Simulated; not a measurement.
# F6Cr, PBE: a self-consistent calculation at fixed positions

Program: an electronic-structure code (development build), plane waves with its own PAW datasets. The cell is a crystal's, with a point defect. It was generated, and needn't be a real material.

## Input

Lengths are in Å, energies in eV and positions fractional. Keys for the starting density, mixing and convergence are left out.

```yaml
crystal:
  lattice:
    - [5.054302, 0.005108, -0.005312]
    - [-2.522727, 4.374971, 0.006746]
    - [-0.007875, -2.913968, 4.673591]
  atoms:
    - { symbol: F, position: [0.235943, 0.832968, 0.753265] }
    - { symbol: F, position: [0.890798, 0.111055, 0.749751] }
    - { symbol: F, position: [0.602008, 0.53483, 0.769192] }
    - { symbol: F, position: [0.767257, 0.141422, 0.209238] }
    - { symbol: F, position: [0.063017, 0.895763, 0.261566] }
    - { symbol: F, position: [0.442885, 0.520544, 0.274295] }
    - { symbol: Cr, position: [0.973325, 0.959917, 0.96932] }
kpoints:
  mp_grid: { grid: [4, 5, 4], shift: [0.5, 0.5, 0.0] }
magnetization:
  spin_polarized: false
scf:
  occupations: { method: fermi_dirac, width: 0.0865 }
  lower_state_search: "off"
hamiltonian:
  pseudopotentials: { kind: paw }
  xc: pbe
basis:
  ecutwfc: 420
```

## Result

- Free energy: -8223.0169 eV per cell, -1174.7167 eV per atom (its zero depends on the PAW datasets)
- Energy extrapolated to zero smearing: -8222.9762 eV per cell
- Valence electrons: 56
- k-points at the start of the run: 40
- Spin: not polarised

Electrons near each atom are the smooth valence density's integral over a sphere (radii in Å: F 0.96, Cr 1.40). The spheres may overlap, only waves up to 11 Å⁻¹ are summed, and the values aren't ionic charges.

| Atom | Electrons |
|---|---|
| F 1 | 6.52 |
| F 2 | 6.55 |
| F 3 | 6.56 |
| F 4 | 6.54 |
| F 5 | 6.54 |
| F 6 | 6.46 |
| Cr 7 | 14.31 |

Long-wave Fourier components of the smooth valence density, as its integral over the cell times exp(-iG·r), in electrons:

| h k l | d, Å | Re | Im |
|---|---|---|---|
| 0 0 1 | 4.676 | 12.0 | 2.26 |
| 1 0 0 | 4.181 | 11.4 | 4.78 |
| 1 -1 0 | 4.178 | 16.4 | 1.06 |
| 0 1 -1 | 4.177 | 14.3 | 0.01 |
| 1 0 -1 | 3.717 | 10.1 | 2.18 |
| 0 1 0 | 3.717 | 14.0 | 4.93 |
| 1 -1 1 | 3.707 | 10.2 | -0.77 |
| 1 -1 -1 | 2.740 | 5.40 | 0.38 |
| 1 0 1 | 2.737 | 7.96 | 4.89 |
| 0 1 -2 | 2.735 | 7.82 | -0.01 |
| 1 1 -1 | 2.530 | -2.29 | 2.70 |
| 2 -1 0 | 2.527 | -6.14 | 1.46 |
| 1 -2 1 | 2.525 | -8.46 | -2.58 |
| 0 1 1 | 2.364 | 5.43 | 1.78 |

This state isn't known to be the ground state.
